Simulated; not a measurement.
# Li2P2H4O4, a composed functional: a self-consistent calculation at fixed positions

Program: an electronic-structure code (development build), plane waves with its own PAW datasets. The cell is strained, with displaced atoms. It was generated, and needn't be a real material.

## Input

Lengths are in Å, energies in eV and positions fractional. Keys for the starting density, mixing and convergence are left out.

```yaml
crystal:
  lattice:
    - [0.001792, 5.319675, -0.015086]
    - [4.784418, -2.658259, 0.024625]
    - [2.074475, 0.018343, -6.382691]
  atoms:
    - { symbol: Li, position: [0.236995, 0.989416, 0.998287] }
    - { symbol: Li, position: [0.752782, 0.013768, 0.993244] }
    - { symbol: P, position: [0.803657, 0.61227, 0.738489] }
    - { symbol: P, position: [0.15793, 0.346125, 0.282804] }
    - { symbol: H, position: [0.662902, 0.688791, 0.589087] }
    - { symbol: H, position: [0.975731, 0.307842, 0.413417] }
    - { symbol: H, position: [0.315785, 0.290505, 0.414622] }
    - { symbol: H, position: [0.056749, 0.689072, 0.582029] }
    - { symbol: O, position: [0.879859, 0.824855, 0.855818] }
    - { symbol: O, position: [0.067041, 0.162865, 0.124303] }
    - { symbol: O, position: [0.643266, 0.29802, 0.8287] }
    - { symbol: O, position: [0.34929, 0.711997, 0.163156] }
kpoints:
  mp_grid: { grid: [4, 4, 3], shift: [0.0, 0.5, 0.5] }
magnetization:
  spin_polarized: false
scf:
  occupations: { method: fermi_dirac, width: 0.0144 }
  lower_state_search: "off"
hamiltonian:
  pseudopotentials: { kind: paw }
  xc: { exchange: slater, correlation: lyp }
basis:
  ecutwfc: 420
```

## Result

- Free energy: -4077.0789 eV per cell, -339.7566 eV per atom (its zero depends on the PAW datasets)
- Energy extrapolated to zero smearing: -4077.0789 eV per cell
- Valence electrons: 44
- k-points at the start of the run: 24
- Spin: not polarised

Electrons near each atom are the smooth valence density's integral over a sphere (radii in Å: Li 1.40, P 1.39, H 0.66, O 0.95). The spheres may overlap, only waves up to 11 Å⁻¹ are summed, and the values aren't ionic charges.

| Atom | Electrons |
|---|---|
| Li 1 | 3.42 |
| Li 2 | 3.84 |
| P 3 | 8.44 |
| P 4 | 6.99 |
| H 5 | 0.80 |
| H 6 | 0.92 |
| H 7 | 0.83 |
| H 8 | 0.68 |
| O 9 | 5.90 |
| O 10 | 5.79 |
| O 11 | 5.93 |
| O 12 | 5.66 |

Long-wave Fourier components of the smooth valence density, as its integral over the cell times exp(-iG·r), in electrons:

| h k l | d, Å | Re | Im |
|---|---|---|---|
| 0 0 1 | 6.390 | 14.2 | 0.82 |
| 1 -1 0 | 4.596 | 5.75 | 0.98 |
| 1 0 0 | 4.592 | 6.00 | 1.47 |
| 0 1 0 | 4.556 | 1.88 | -0.13 |
| 0 1 1 | 4.400 | 4.29 | -0.63 |
| 1 0 1 | 4.046 | -15.0 | -0.34 |
| 1 -1 -1 | 4.027 | -13.8 | -0.43 |
| 1 -1 1 | 3.492 | 16.2 | 1.66 |
| 1 0 -1 | 3.476 | 16.8 | 1.86 |
| 0 1 -1 | 3.268 | 9.26 | 0.88 |
| 0 0 2 | 3.195 | -4.10 | 0.27 |
| 0 1 2 | 3.099 | 9.14 | -1.00 |
| 1 0 2 | 2.843 | -7.82 | -1.86 |
| 1 -1 -2 | 2.829 | -7.14 | -0.03 |

This state isn't known to be the ground state.
